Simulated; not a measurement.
# N, a composed functional: a self-consistent calculation at fixed positions

Program: an electronic-structure code (development build), plane waves with its own PAW datasets. The system is an isolated atom, molecule or cluster in a periodic box.

## Input

Lengths are in Å, energies in eV and positions fractional. Keys for the starting density, mixing and convergence are left out.

```yaml
crystal:
  lattice:
    - [7.764496, 0.0, 0.0]
    - [0.0, 7.64824, 0.0]
    - [0.0, 0.0, 7.096447]
  atoms:
    - { symbol: "N", position: [0.5, 0.5, 0.5], spin: 2.0 }
kpoints:
  mp_grid: { grid: [1, 1, 1], shift: [0, 0, 0] }
magnetization:
  spin_polarized: true
scf:
  occupations: { method: fermi_dirac }
hamiltonian:
  pseudopotentials: { kind: paw }
  xc: { preset: r2scan0, exx: 0.109 }
basis:
  ecutwfc: 500
total_charge: 1
```

## Result

- Free energy: -368.1101 eV per cell, -368.1101 eV per atom (its zero depends on the PAW datasets)
- Valence electrons: 4
- k-points at the start of the run: 1
- Spin: collinear
- Total spin moment of the cell: about 2.0 μB

Electrons near each atom are the smooth valence density's integral over a sphere (radii in Å: N 1.02). The spheres may overlap, only waves up to 11 Å⁻¹ are summed, and the values aren't ionic charges. The spin moments are the program's own, from other spheres that don't overlap.

| Atom | Electrons | Spin moment, μB |
|---|---|---|
| N 1 | 3.50 | 2.00 |

Long-wave Fourier components of the smooth valence density, as its integral over the cell times exp(-iG·r), in electrons:

| h k l | d, Å | Re | Im |
|---|---|---|---|
| 1 0 0 | 7.764 | -3.82 | 0.00 |
| 0 1 0 | 7.648 | -3.75 | 0.00 |
| 0 0 1 | 7.096 | -3.71 | 0.00 |
| 1 1 0 | 5.449 | 3.58 | 0.00 |
| 1 -1 0 | 5.449 | 3.58 | 0.00 |
| 1 0 1 | 5.238 | 3.54 | 0.00 |
| 1 0 -1 | 5.238 | 3.54 | 0.00 |
| 0 1 1 | 5.202 | 3.47 | 0.00 |
| 0 1 -1 | 5.202 | 3.47 | 0.00 |
| 1 1 1 | 4.322 | -3.32 | 0.00 |
| 1 1 -1 | 4.322 | -3.32 | 0.00 |
| 1 -1 1 | 4.322 | -3.32 | 0.00 |
| 1 -1 -1 | 4.322 | -3.32 | 0.00 |
| 2 0 0 | 3.882 | 3.34 | 0.00 |

This state isn't known to be the ground state.
